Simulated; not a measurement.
# H4O3Mg2AsC4, PBE: a self-consistent calculation at fixed positions

Program: an electronic-structure code (development build), plane waves with its own PAW datasets. The cell is a crystal's, with a point defect. It was generated, and needn't be a real material.

## Input

Lengths are in Å, energies in eV and positions fractional. Keys for the starting density, mixing and convergence are left out.

```yaml
crystal:
  lattice:
    - [4.134479, 2.332713, 0.010106]
    - [-1.394585, 2.361163, -0.017109]
    - [1.514349, 2.22066, 29.59582]
  atoms:
    - { symbol: H, position: [0.141451, 0.815913, 0.384485] }
    - { symbol: H, position: [0.650003, 0.326118, 0.385027] }
    - { symbol: O, position: [0.1221, 0.793471, 0.417639] }
    - { symbol: O, position: [0.623323, 0.293758, 0.419866] }
    - { symbol: Mg, position: [0.274098, 0.281957, 0.460405] }
    - { symbol: Mg, position: [0.776642, 0.763792, 0.45843] }
    - { symbol: O, position: [0.421117, 0.755392, 0.49958] }
    - { symbol: As, position: [0.922774, 0.264463, 0.49873] }
    - { symbol: H, position: [0.394651, 0.737332, 0.53201] }
    - { symbol: H, position: [0.899303, 0.233917, 0.532919] }
    - { symbol: C, position: [0.196907, 0.189568, 0.618032] }
    - { symbol: C, position: [0.695962, 0.690392, 0.617763] }
    - { symbol: C, position: [0.36048, 0.677636, 0.617235] }
    - { symbol: C, position: [0.854994, 0.179852, 0.618011] }
kpoints:
  mp_grid: { grid: [4, 7, 1], shift: [0.5, 0.5, 0.0] }
magnetization:
  spin_polarized: false
scf:
  occupations: { method: fermi_dirac }
  lower_state_search: "off"
hamiltonian:
  pseudopotentials: { kind: paw }
  xc: pbe
basis:
  ecutwfc: 420
```

## Result

- Free energy: -11459.7737 eV per cell, -818.5553 eV per atom (its zero depends on the PAW datasets)
- Energy extrapolated to zero smearing: -11459.7383 eV per cell
- Valence electrons: 73
- k-points at the start of the run: 14
- Spin: not polarised

Electrons near each atom are the smooth valence density's integral over a sphere (radii in Å: H 0.66, O 0.95, Mg 1.40, As 1.40, C 1.06). The spheres may overlap, only waves up to 11 Å⁻¹ are summed, and the values aren't ionic charges.

| Atom | Electrons |
|---|---|
| H 1 | 1.01 |
| H 2 | 0.89 |
| O 3 | 5.94 |
| O 4 | 5.92 |
| Mg 5 | 10.98 |
| Mg 6 | 11.45 |
| O 7 | 5.97 |
| As 8 | 15.72 |
| H 9 | 1.06 |
| H 10 | 1.59 |
| C 11 | 4.02 |
| C 12 | 4.07 |
| C 13 | 4.06 |
| C 14 | 4.05 |

Long-wave Fourier components of the smooth valence density, as its integral over the cell times exp(-iG·r), in electrons:

| h k l | d, Å | Re | Im |
|---|---|---|---|
| 0 0 1 | 29.597 | -65.8 | -1.15 |
| 0 0 2 | 14.799 | 47.5 | 5.59 |
| 0 0 3 | 9.866 | -25.9 | -13.9 |
| 0 0 4 | 7.399 | 9.44 | 23.3 |
| 0 0 5 | 5.920 | -2.57 | -29.1 |
| 0 0 6 | 4.933 | 4.42 | 28.0 |
| 1 0 1 | 4.732 | -6.61 | -3.72 |
| 1 0 0 | 4.729 | 6.70 | 3.49 |
| 1 0 2 | 4.619 | 6.38 | 3.79 |
| 1 0 -1 | 4.610 | -6.65 | -3.18 |
| 1 0 3 | 4.412 | -6.01 | -3.66 |
| 1 0 -2 | 4.399 | 6.54 | 2.87 |
| 0 0 7 | 4.228 | -10.3 | -19.9 |
| 1 0 4 | 4.146 | 5.60 | 3.35 |

This state isn't known to be the ground state.
